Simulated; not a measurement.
# PdMn3N, PBE +U: a self-consistent calculation at fixed positions

Program: an electronic-structure code (development build), plane waves with its own PAW datasets. The cell is a known structure type with other elements put in, then strained and with its atoms displaced. It was generated, and needn't be a real material.

## Input

Lengths are in Å, energies in eV and positions fractional. Keys for the starting density, mixing and convergence are left out.

```yaml
crystal:
  lattice:
    - [3.953, 0.007315, 0.045151]
    - [0.007315, 3.956834, 0.007067]
    - [0.045151, 0.007067, 4.067055]
  atoms:
    - { symbol: Pd, position: [0.046708, 0.015119, 0.995893], spin: 1, spin_axis: [0.45305, 0.00236, 0.89148] }
    - { symbol: Mn, position: [0.002901, 0.459458, 0.507227], spin: 4.5, spin_axis: [0.44125, -0.00074, -0.89739] }
    - { symbol: Mn, position: [0.514252, 0.994085, 0.469811], spin: 4.5, spin_axis: [0.45305, 0.00236, 0.89148] }
    - { symbol: Mn, position: [0.480479, 0.516466, 0.063044], spin: 4.5, spin_axis: [0.44125, -0.00074, -0.89739] }
    - { symbol: "N", position: [0.492528, 0.488511, 0.540973] }
kpoints:
  mp_grid: { grid: [5, 5, 5], shift: [0.5, 0.0, 0.0] }
magnetization:
  noncollinear: true
  spin_orbit: false
scf:
  occupations: { method: methfessel_paxton, width: 0.0243 }
hamiltonian:
  pseudopotentials: { kind: paw }
  xc: pbe
  hubbard:
    sites: [{ species: Mn, l: d, u_eff: 3.66 }]
    projectors: all-electron-ortho-atomic
basis:
  ecutwfc: 420
```

## Result

- Free energy: -19049.0533 eV per cell, -3809.8107 eV per atom (its zero depends on the PAW datasets)
- Energy extrapolated to zero smearing: -19049.0533 eV per cell
- Valence electrons: 68
- k-points at the start of the run: 125
- Spin: spinor wavefunctions
- Total spin moment of the cell: about (0.2, 0.0, -0.1) μB

Electrons near each atom are the smooth valence density's integral over a sphere (radii in Å: Pd 1.40, Mn 1.40, N 1.02). The spheres may overlap, only waves up to 11 Å⁻¹ are summed, and the values aren't ionic charges. The spin moments are the program's own, under a smooth weight round each atom that overlaps its neighbours', so an atom can show some of a neighbour's spin and they needn't add up to the total.

| Atom | Electrons | Spin moment (x, y, z), μB |
|---|---|---|
| Pd 1 | 17.45 | -0.01, 0.00, -0.01 |
| Mn 2 | 14.70 | 3.43, -0.01, -1.40 |
| Mn 3 | 14.68 | -0.36, 0.01, 3.68 |
| Mn 4 | 14.66 | -2.90, 0.00, -2.33 |
| N 5 | 5.14 | 0.06, 0.00, 0.00 |

Eigenvalues of the Hubbard occupation matrices (spin and orbital together):

- Mn 2 3d: 0.07 0.09 0.09 0.12 0.30 0.89 0.98 0.98 0.98 0.99
- Mn 3 3d: 0.06 0.09 0.11 0.13 0.29 0.89 0.97 0.98 0.98 0.99
- Mn 4 3d: 0.07 0.09 0.09 0.13 0.29 0.90 0.98 0.98 0.98 0.99

Long-wave Fourier components of the smooth valence density, as its integral over the cell times exp(-iG·r), in electrons:

| h k l | d, Å | Re | Im |
|---|---|---|---|
| 0 0 1 | 4.066 | -2.52 | -4.99 |
| 0 1 0 | 3.957 | -1.56 | -2.95 |
| 1 0 0 | 3.952 | -2.40 | -4.85 |
| 1 0 1 | 2.866 | 4.34 | 0.69 |
| 0 1 1 | 2.841 | 5.61 | 3.24 |
| 0 1 -1 | 2.831 | 4.23 | 1.31 |
| 1 0 -1 | 2.803 | 4.57 | -10.4 |
| 1 1 0 | 2.801 | 3.76 | -5.41 |
| 1 -1 0 | 2.791 | 4.28 | 3.89 |
| 1 1 1 | 2.327 | 30.8 | -3.21 |
| 1 -1 1 | 2.316 | 31.5 | -4.42 |
| 1 1 -1 | 2.287 | 29.9 | -0.76 |
| 1 -1 -1 | 2.287 | 29.3 | -2.17 |
| 0 0 2 | 2.033 | 29.5 | -4.00 |

This state isn't known to be the ground state.
